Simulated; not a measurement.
# PdLi2O2, a composed functional: a self-consistent calculation at fixed positions

Program: an electronic-structure code (development build), plane waves with its own PAW datasets. The cell is strained, with displaced atoms. It was generated, and needn't be a real material.

## Input

Lengths are in Å, energies in eV and positions fractional. Keys for the starting density, mixing and convergence are left out.

```yaml
crystal:
  lattice:
    - [-0.064179, 2.922465, 0.001206]
    - [3.704696, -0.080682, 0.034059]
    - [1.777667, 1.418996, -4.540321]
  atoms:
    - { symbol: Pd, position: [0.994968, 0.003279, 0.005922], spin: 1.0 }
    - { symbol: Li, position: [0.257061, 0.268147, 0.462546], spin: 0.0 }
    - { symbol: Li, position: [0.744691, 0.732117, 0.530878], spin: 0.0 }
    - { symbol: O, position: [0.660732, 0.144502, 0.720528], spin: 0.0 }
    - { symbol: O, position: [0.368161, 0.859123, 0.2784], spin: 0.0 }
kpoints:
  mp_grid: { grid: [4, 3, 2], shift: [0, 0, 0] }
magnetization:
  spin_polarized: true
scf:
  occupations: { method: methfessel_paxton, width: 0.0685 }
hamiltonian:
  pseudopotentials: { kind: paw }
  xc: { preset: r2scan0, exx: 0.397 }
basis:
  ecutwfc: 500
```

## Result

The hybrid ran on the mesh above. Its free energy and density were then corrected to a 6×5×4 mesh, by adding the change that an r2SCAN run showed between the two meshes.

- Free energy: -8532.0510 eV per cell, -1706.4102 eV per atom (its zero depends on the PAW datasets)
- Valence electrons: 36
- k-points at the start of the run: 14
- Spin: collinear, with every site's spin moment under 0.01 μB

Electrons near each atom are the smooth valence density's integral over a sphere (radii in Å: Pd 1.40, Li 1.40, O 0.95). The spheres may overlap, only waves up to 11 Å⁻¹ are summed, and the values aren't ionic charges.

| Atom | Electrons |
|---|---|
| Pd 1 | 18.12 |
| Li 2 | 4.03 |
| Li 3 | 4.06 |
| O 4 | 5.87 |
| O 5 | 5.90 |

Long-wave Fourier components of the smooth valence density, as the integral over the cell of the density times exp(-iG·r), in electrons:

| h k l | d, Å | Re | Im |
|---|---|---|---|
| 0 0 1 | 4.557 | 8.14 | -0.64 |
| 0 1 0 | 3.452 | 18.3 | -0.33 |
| 0 1 1 | 3.408 | 18.5 | -0.79 |
| 1 0 0 | 2.782 | 5.63 | 0.82 |
| 1 0 1 | 2.780 | 4.55 | 0.43 |
| 0 1 -1 | 2.370 | 3.60 | 0.24 |
| 1 -1 0 | 2.343 | 5.04 | 1.06 |
| 0 1 2 | 2.327 | 3.58 | -0.79 |
| 0 0 2 | 2.279 | 5.26 | -0.60 |
| 1 1 1 | 2.245 | 4.89 | 0.52 |
| 1 0 -1 | 2.107 | 14.8 | -0.02 |
| 1 0 2 | 2.104 | 15.0 | -0.80 |
| 1 -1 1 | 2.093 | 6.10 | -0.02 |
| 1 -1 -1 | 2.075 | 6.16 | 0.66 |

This state isn't known to be the ground state.
